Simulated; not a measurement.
# ScH2Li2PbCd, r2SCAN: a self-consistent calculation at fixed positions

Program: an electronic-structure code (development build), plane waves with its own PAW datasets. The cell is a stack of two films. It was generated, and needn't be a real material.

## Input

Lengths are in Å, energies in eV and positions fractional. Keys for the starting density, mixing and convergence are left out.

```yaml
crystal:
  lattice:
    - [4.042819, -0.012012, 0.010212]
    - [-2.031813, 3.650785, -0.101313]
    - [0.020763, -0.225868, 8.388412]
  atoms:
    - { symbol: Sc, position: [0.7988, 0.39178, 0.109855] }
    - { symbol: H, position: [0.477547, 0.689263, 0.159051] }
    - { symbol: H, position: [0.152788, 0.034912, 0.045462] }
    - { symbol: Li, position: [0.598896, 0.466387, 0.538267] }
    - { symbol: Pb, position: [0.9445, 0.125052, 0.380739] }
    - { symbol: Cd, position: [0.897988, 0.077329, 0.878746] }
    - { symbol: Li, position: [0.287937, 0.764449, 0.702453] }
kpoints:
  mp_grid: { grid: [5, 5, 2], shift: [0.0, 0.5, 0.0] }
magnetization:
  spin_polarized: false
scf:
  occupations: { method: fermi_dirac }
  lower_state_search: "off"
hamiltonian:
  pseudopotentials: { kind: paw }
  xc: r2scan
basis:
  ecutwfc: 500
```

## Result

- Free energy: -22770.5734 eV per cell, -3252.9391 eV per atom (its zero depends on the PAW datasets)
- Energy extrapolated to zero smearing: -22770.5332 eV per cell
- Valence electrons: 53
- k-points at the start of the run: 26
- Spin: not polarised

Electrons near each atom are the smooth valence density's integral over a sphere (radii in Å: Sc 1.40, H 0.66, Li 1.40, Pb 1.40, Cd 1.40). The spheres may overlap, only waves up to 11 Å⁻¹ are summed, and the values aren't ionic charges.

| Atom | Electrons |
|---|---|
| Sc 1 | 9.48 |
| H 2 | 0.60 |
| H 3 | 0.65 |
| Li 4 | 2.72 |
| Pb 5 | 12.10 |
| Cd 6 | 18.93 |
| Li 7 | 2.58 |

Long-wave Fourier components of the smooth valence density, as its integral over the cell times exp(-iG·r), in electrons:

| h k l | d, Å | Re | Im |
|---|---|---|---|
| 0 0 1 | 8.380 | 9.99 | 0.12 |
| 0 0 2 | 4.190 | 3.43 | 14.8 |
| 0 1 0 | 3.641 | 12.7 | -15.8 |
| 1 -1 0 | 3.543 | 4.23 | 16.6 |
| 1 0 0 | 3.526 | 19.8 | 17.2 |
| 0 1 -1 | 3.406 | 6.43 | -11.8 |
| 1 -1 1 | 3.299 | -8.25 | 5.89 |
| 0 1 1 | 3.276 | -0.12 | 4.05 |
| 1 0 -1 | 3.276 | 4.49 | 6.85 |
| 1 -1 -1 | 3.229 | 3.11 | -1.30 |
| 1 0 1 | 3.225 | 6.98 | 8.89 |
| 0 1 -2 | 2.824 | -9.51 | -24.7 |
| 0 0 3 | 2.793 | -7.08 | -1.39 |
| 1 -1 2 | 2.746 | -18.2 | 11.2 |

This state isn't known to be the ground state.
